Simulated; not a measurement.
# CrO2H, a composed functional: a self-consistent calculation at fixed positions

Program: an electronic-structure code (development build), plane waves with its own PAW datasets. The cell matches entry 9012135 of the Crystallography Open Database, at 1.012 times its volume per atom.

## Input

Lengths are in Å, energies in eV and positions fractional. Keys for the starting density, mixing and convergence are left out.

```yaml
crystal:
  lattice:
    - [1.4951932, 0.86324696, 4.47370438]
    - [-1.4951932, 0.86324696, 4.47370438]
    - [0.0, -1.72650396, 4.47370438]
  atoms:
    - { symbol: Cr, position: [0.0, 0.0, 0.0], spin: 3.0 }
    - { symbol: O, position: [0.6075, 0.6075, 0.6075], spin: 0.0 }
    - { symbol: O, position: [0.4246, 0.4246, 0.4246], spin: 0.0 }
    - { symbol: H, position: [0.4903, 0.4903, 0.4903], spin: 0.0 }
kpoints:
  mp_grid: { grid: [4, 4, 4], shift: [0, 0, 0] }
magnetization:
  spin_polarized: true
scf:
  occupations: { method: gaussian, width: 0.0825 }
hamiltonian:
  pseudopotentials: { kind: paw }
  xc:
    exchange: pbe
    correlation: pbe
    exx: { coeff: 0.312, omega: 0.131 }
basis:
  ecutwfc: 420
```

## Result

The hybrid ran on the mesh above. Its free energy and density were then corrected to a 7×7×7 mesh, by adding the change that a PBE run showed between the two meshes.

- Free energy: -4528.8352 eV per cell, -1132.2088 eV per atom (its zero depends on the PAW datasets)
- Valence electrons: 27
- k-points at the start of the run: 13
- Spin: collinear
- Total spin moment of the cell: about 3.0 μB

Electrons near each atom are the smooth valence density's integral over a sphere (radii in Å: Cr 1.40, O 0.95, H 0.66). The spheres may overlap, only waves up to 11 Å⁻¹ are summed, and the values aren't ionic charges. The spin moments are the program's own, from other spheres that don't overlap.

| Atom | Electrons | Spin moment, μB |
|---|---|---|
| Cr 1 | 14.06 | 2.41 |
| O 2 | 5.89 | 0.02 |
| O 3 | 6.02 | 0.00 |
| H 4 | 1.33 | 0.00 |

Long-wave Fourier components of the smooth valence density, as the integral over the cell of the density times exp(-iG·r), in electrons:

| h k l | d, Å | Re | Im |
|---|---|---|---|
| 1 1 1 | 4.474 | 12.1 | -0.65 |
| 0 0 1 | 2.543 | 1.09 | 0.68 |
| 0 1 0 | 2.543 | 1.09 | 0.68 |
| 1 0 0 | 2.543 | 1.09 | 0.68 |
| 0 1 1 | 2.416 | 11.4 | -0.60 |
| 1 0 1 | 2.416 | 11.4 | -0.60 |
| 1 1 0 | 2.416 | 11.4 | -0.60 |
| 2 2 2 | 2.237 | 2.16 | 4.01 |
| 1 1 2 | 2.050 | 3.26 | 1.80 |
| 1 2 1 | 2.050 | 3.26 | 1.80 |
| 2 1 1 | 2.050 | 3.26 | 1.80 |
| 1 2 2 | 1.864 | 10.5 | -2.71 |
| 2 1 2 | 1.864 | 10.5 | -2.71 |
| 2 2 1 | 1.864 | 10.5 | -2.71 |

This state isn't known to be the ground state. The atoms' spin moments are those before the correction to the finer mesh. A hybrid can settle in a wrong state on a partly filled d or f shell, so these values are doubtful.
